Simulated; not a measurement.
# WPt3, PBEsol: a self-consistent calculation at fixed positions

Program: an electronic-structure code (development build), plane waves with its own PAW datasets. The cell is a known structure type with other elements put in, at an estimated volume. It was generated, and needn't be a real material.

## Input

Lengths are in Å, energies in eV and positions fractional. Keys for the starting density, mixing and convergence are left out.

```yaml
crystal:
  lattice:
    - [0.0, 3.97006185, 0.0]
    - [3.97006185, 0.0, 0.0]
    - [1.98503092, 1.98503092, -4.02250258]
  atoms:
    - { symbol: W, position: [0.0, 0.0, 0.0] }
    - { symbol: Pt, position: [0.5, 0.5, 0.0] }
    - { symbol: Pt, position: [0.75, 0.25, 0.5] }
    - { symbol: Pt, position: [0.25, 0.75, 0.5] }
kpoints:
  mp_grid: { grid: [5, 5, 5], shift: [0.0, 0.0, 0.0] }
magnetization:
  spin_polarized: false
scf:
  occupations: { method: fermi_dirac }
  lower_state_search: "off"
hamiltonian:
  pseudopotentials: { kind: paw }
  xc: pbesol
basis:
  ecutwfc: 420
```

## Result

- Free energy: -47409.0097 eV per cell, -11852.2524 eV per atom (its zero depends on the PAW datasets)
- Energy extrapolated to zero smearing: -47408.9624 eV per cell
- Valence electrons: 68
- k-points at the start of the run: 18
- Spin: not polarised

Electrons near each atom are the smooth valence density's integral over a sphere (radii in Å: W 1.40, Pt 1.40). The spheres may overlap, only waves up to 11 Å⁻¹ are summed, and the values aren't ionic charges.

| Atom | Electrons |
|---|---|
| W 1 | 12.26 |
| Pt 2 | 17.12 |
| Pt 3 | 17.09 |
| Pt 4 | 17.09 |

Long-wave Fourier components of the smooth valence density, as its integral over the cell times exp(-iG·r), in electrons:

| h k l | d, Å | Re | Im |
|---|---|---|---|
| 0 0 1 | 4.022 | -3.89 | 0.00 |
| 0 1 0 | 3.560 | -3.84 | 0.00 |
| 0 1 1 | 3.560 | -3.84 | 0.00 |
| 1 0 0 | 3.560 | -3.84 | 0.00 |
| 1 0 1 | 3.560 | -3.84 | 0.00 |
| 1 1 1 | 2.807 | -3.47 | 0.00 |
| 1 -1 0 | 2.807 | -3.47 | 0.00 |
| 1 1 0 | 2.302 | 28.7 | 0.00 |
| 1 1 2 | 2.302 | 28.7 | 0.00 |
| 1 -1 1 | 2.302 | 28.7 | 0.00 |
| 1 -1 -1 | 2.302 | 28.7 | 0.00 |
| 0 1 -1 | 2.222 | -2.85 | 0.00 |
| 1 0 -1 | 2.222 | -2.85 | 0.00 |
| 0 1 2 | 2.222 | -2.85 | 0.00 |

This state isn't known to be the ground state.
